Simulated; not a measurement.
# EuSe8, PBE: a self-consistent calculation at fixed positions

Program: an electronic-structure code (development build), plane waves with its own PAW datasets. The system is an isolated atom, molecule or cluster in a periodic box.

## Input

Lengths are in Å, energies in eV and positions fractional. Keys for the starting density, mixing and convergence are left out.

```yaml
crystal:
  lattice:
    - [11.228648, 0.0, 0.0]
    - [0.0, 12.667937, 0.0]
    - [0.0, 0.0, 12.887615]
  atoms:
    - { symbol: Eu, position: [0.53337971, 0.482343284, 0.50225355], spin: 7 }
    - { symbol: Se, position: [0.660602498, 0.351804542, 0.344893261] }
    - { symbol: Se, position: [0.668029076, 0.593189256, 0.69444482] }
    - { symbol: Se, position: [0.671605984, 0.661280058, 0.38518952] }
    - { symbol: Se, position: [0.599590122, 0.291082973, 0.662421855] }
    - { symbol: Se, position: [0.390698287, 0.506930649, 0.713878728] }
    - { symbol: Se, position: [0.415562088, 0.490177, 0.286121272] }
    - { symbol: Se, position: [0.328394016, 0.296684241, 0.500134935] }
    - { symbol: Se, position: [0.376336469, 0.708917027, 0.487664861] }
kpoints:
  mp_grid: { grid: [1, 1, 1], shift: [0.0, 0.0, 0.0] }
magnetization:
  spin_polarized: true
scf:
  occupations: { method: fermi_dirac }
hamiltonian:
  pseudopotentials: { kind: paw }
  xc: pbe
total_charge: 1
basis:
  ecutwfc: 420
```

## Result

- Free energy: -52505.4403 eV per cell, -5833.9378 eV per atom (its zero depends on the PAW datasets)
- Energy extrapolated to zero smearing: -52505.2520 eV per cell
- Valence electrons: 144
- k-points at the start of the run: 1
- Spin: collinear
- Total spin moment of the cell: about -4.7 μB

Electrons near each atom are the smooth valence density's integral over a sphere (radii in Å: Eu 1.40, Se 1.40). The spheres may overlap, only waves up to 11 Å⁻¹ are summed, and the values aren't ionic charges. The spin moments are the program's own, from other spheres that don't overlap.

| Atom | Electrons | Spin moment, μB |
|---|---|---|
| Eu 1 | 14.62 | 6.45 |
| Se 2 | 14.53 | -0.77 |
| Se 3 | 14.47 | -0.88 |
| Se 4 | 14.50 | -1.38 |
| Se 5 | 14.47 | -1.50 |
| Se 6 | 14.48 | -0.69 |
| Se 7 | 14.49 | -0.80 |
| Se 8 | 14.47 | -1.50 |
| Se 9 | 14.44 | -1.57 |

Long-wave Fourier components of the smooth valence density, as its integral over the cell times exp(-iG·r), in electrons:

| h k l | d, Å | Re | Im |
|---|---|---|---|
| 0 0 1 | 12.888 | -87.9 | 3.73 |
| 0 1 0 | 12.668 | -89.8 | -7.64 |
| 1 0 0 | 11.229 | -94.7 | 10.5 |
| 0 1 1 | 9.034 | 50.6 | 1.35 |
| 0 1 -1 | 9.034 | 45.3 | 5.95 |
| 1 0 1 | 8.466 | 57.7 | -5.89 |
| 1 0 -1 | 8.466 | 56.6 | 2.33 |
| 1 1 0 | 8.403 | 60.2 | -0.84 |
| 1 -1 0 | 8.403 | 64.1 | -13.8 |
| 1 1 1 | 7.039 | -35.4 | 5.29 |
| 1 1 -1 | 7.039 | -26.0 | 4.75 |
| 1 -1 1 | 7.039 | -32.5 | 10.2 |
| 1 -1 -1 | 7.039 | -40.3 | 7.84 |
| 0 0 2 | 6.444 | -3.71 | 7.39 |

This state isn't known to be the ground state.
